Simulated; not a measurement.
# PdI2Cs2Br3, PBE: a self-consistent calculation at fixed positions

Program: an electronic-structure code (development build), plane waves with its own PAW datasets. The cell is a crystal's, with a point defect. It was generated, and needn't be a real material.

## Input

Lengths are in Å, energies in eV and positions fractional. Keys for the starting density, mixing and convergence are left out.

```yaml
crystal:
  lattice:
    - [-4.313979, 4.275818, 4.653799]
    - [4.284676, -4.26727, 4.61843]
    - [4.326891, 4.280182, -4.645812]
  atoms:
    - { symbol: Pd, position: [0.030066, 0.002545, 0.00294] }
    - { symbol: I, position: [0.337038, 0.310645, 0.979243] }
    - { symbol: I, position: [0.588955, 0.645247, 0.954772] }
    - { symbol: Cs, position: [0.776819, 0.252521, 0.485455] }
    - { symbol: Cs, position: [0.242045, 0.783262, 0.514265] }
    - { symbol: Br, position: [0.216242, 0.210169, 0.416272] }
    - { symbol: Br, position: [0.801985, 0.821419, 0.611177] }
    - { symbol: Br, position: [0.780079, 0.222565, 0.996607] }
kpoints:
  mp_grid: { grid: [3, 3, 3], shift: [0.5, 0.5, 0.0] }
magnetization:
  spin_polarized: false
scf:
  occupations: { method: fermi_dirac }
  lower_state_search: "off"
hamiltonian:
  pseudopotentials: { kind: paw }
  xc: pbe
total_charge: 1
basis:
  ecutwfc: 420
```

## Result

- Free energy: -41699.9403 eV per cell, -5212.4925 eV per atom (its zero depends on the PAW datasets)
- Energy extrapolated to zero smearing: -41699.8523 eV per cell
- Valence electrons: 90
- k-points at the start of the run: 14
- Spin: not polarised

Electrons near each atom are the smooth valence density's integral over a sphere (radii in Å: Pd 1.40, I 1.40, Cs 1.40, Br 1.40). The spheres may overlap, only waves up to 11 Å⁻¹ are summed, and the values aren't ionic charges.

| Atom | Electrons |
|---|---|
| Pd 1 | 17.02 |
| I 2 | 14.94 |
| I 3 | 14.94 |
| Cs 4 | 6.65 |
| Cs 5 | 6.66 |
| Br 6 | 6.01 |
| Br 7 | 6.06 |
| Br 8 | 5.89 |

Long-wave Fourier components of the smooth valence density, as its integral over the cell times exp(-iG·r), in electrons:

| h k l | d, Å | Re | Im |
|---|---|---|---|
| 1 0 -1 | 6.330 | -0.88 | 2.82 |
| 1 0 0 | 6.294 | 1.13 | -2.35 |
| 0 1 0 | 6.290 | 7.69 | -8.58 |
| 0 1 -1 | 6.282 | 7.18 | -4.86 |
| 0 0 1 | 6.079 | 27.8 | 6.61 |
| 1 -1 0 | 6.060 | 37.1 | 1.77 |
| 1 1 -1 | 4.636 | 9.22 | -3.28 |
| 1 -1 -1 | 4.306 | 37.4 | -3.62 |
| 1 -1 1 | 4.278 | 34.7 | 6.92 |
| 2 0 -1 | 3.692 | 22.6 | -4.85 |
| 1 1 -2 | 3.692 | 8.92 | -3.59 |
| 1 1 0 | 3.681 | 12.9 | -5.56 |
| 0 2 -1 | 3.672 | 11.9 | -5.15 |
| 1 0 -2 | 3.562 | -3.35 | 3.16 |

This state isn't known to be the ground state.
